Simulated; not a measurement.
# Ba4Ge2S8, PBE: a self-consistent calculation at fixed positions

Program: an electronic-structure code (development build), plane waves with its own PAW datasets. The cell is a known structure type with other elements put in, then strained and with its atoms displaced. It was generated, and needn't be a real material.

## Input

Lengths are in Å, energies in eV and positions fractional. Keys for the starting density, mixing and convergence are left out.

```yaml
crystal:
  lattice:
    - [6.650798, -0.072778, 0.005841]
    - [-0.073797, 6.679781, -0.072683]
    - [-2.851595, -0.057519, 8.404809]
  atoms:
    - { symbol: Ba, position: [0.292827, 0.251078, 0.081603] }
    - { symbol: Ba, position: [0.718301, 0.747388, 0.918707] }
    - { symbol: Ba, position: [0.210023, 0.253068, 0.545819] }
    - { symbol: Ba, position: [0.78437, 0.742929, 0.451953] }
    - { symbol: Ge, position: [0.797091, 0.245536, 0.718937] }
    - { symbol: Ge, position: [0.201441, 0.745175, 0.279203] }
    - { symbol: S, position: [0.635246, 0.254678, 0.440693] }
    - { symbol: S, position: [0.370542, 0.751144, 0.551813] }
    - { symbol: S, position: [0.992019, 0.489598, 0.222527] }
    - { symbol: S, position: [0.012926, 0.989612, 0.773856] }
    - { symbol: S, position: [0.011684, 0.515425, 0.773164] }
    - { symbol: S, position: [0.005461, 0.00578, 0.229339] }
    - { symbol: S, position: [0.578333, 0.241823, 0.859183] }
    - { symbol: S, position: [0.406736, 0.751518, 0.124604] }
kpoints:
  mp_grid: { grid: [3, 3, 2], shift: [0.0, 0.5, 0.5] }
magnetization:
  spin_polarized: false
scf:
  occupations: { method: fermi_dirac }
  lower_state_search: "off"
hamiltonian:
  pseudopotentials: { kind: paw }
  xc: pbe
basis:
  ecutwfc: 420
```

## Result

- Free energy: -39625.0619 eV per cell, -2830.3616 eV per atom (its zero depends on the PAW datasets)
- Energy extrapolated to zero smearing: -39625.0619 eV per cell
- Valence electrons: 116
- k-points at the start of the run: 9
- Spin: not polarised

Electrons near each atom are the smooth valence density's integral over a sphere (radii in Å: Ba 1.40, Ge 1.40, S 1.32). The spheres may overlap, only waves up to 11 Å⁻¹ are summed, and the values aren't ionic charges.

| Atom | Electrons |
|---|---|
| Ba 1 | 7.35 |
| Ba 2 | 7.35 |
| Ba 3 | 7.37 |
| Ba 4 | 7.36 |
| Ge 5 | 13.35 |
| Ge 6 | 13.52 |
| S 7 | 5.29 |
| S 8 | 5.31 |
| S 9 | 5.46 |
| S 10 | 5.39 |
| S 11 | 5.39 |
| S 12 | 5.45 |
| S 13 | 5.40 |
| S 14 | 5.37 |

Long-wave Fourier components of the smooth valence density, as its integral over the cell times exp(-iG·r), in electrons:

| h k l | d, Å | Re | Im |
|---|---|---|---|
| 0 0 1 | 8.406 | -6.13 | -0.03 |
| 0 1 0 | 6.677 | -0.47 | 0.32 |
| 1 0 0 | 6.298 | 12.2 | -0.79 |
| 1 0 -1 | 6.058 | 22.6 | -0.49 |
| 0 1 -1 | 5.284 | -23.1 | -0.36 |
| 0 1 1 | 5.175 | 23.8 | 1.37 |
| 1 -1 0 | 4.646 | -9.79 | -0.65 |
| 1 1 0 | 4.520 | 9.48 | 0.63 |
| 1 -1 -1 | 4.512 | 10.4 | -0.73 |
| 1 1 -1 | 4.462 | -9.99 | 0.86 |
| 1 0 1 | 4.407 | -26.8 | -0.76 |
| 0 0 2 | 4.203 | -15.9 | 0.01 |
| 1 0 -2 | 4.167 | -9.39 | 0.21 |
| 1 -1 1 | 3.731 | 0.93 | -0.26 |

This state isn't known to be the ground state.
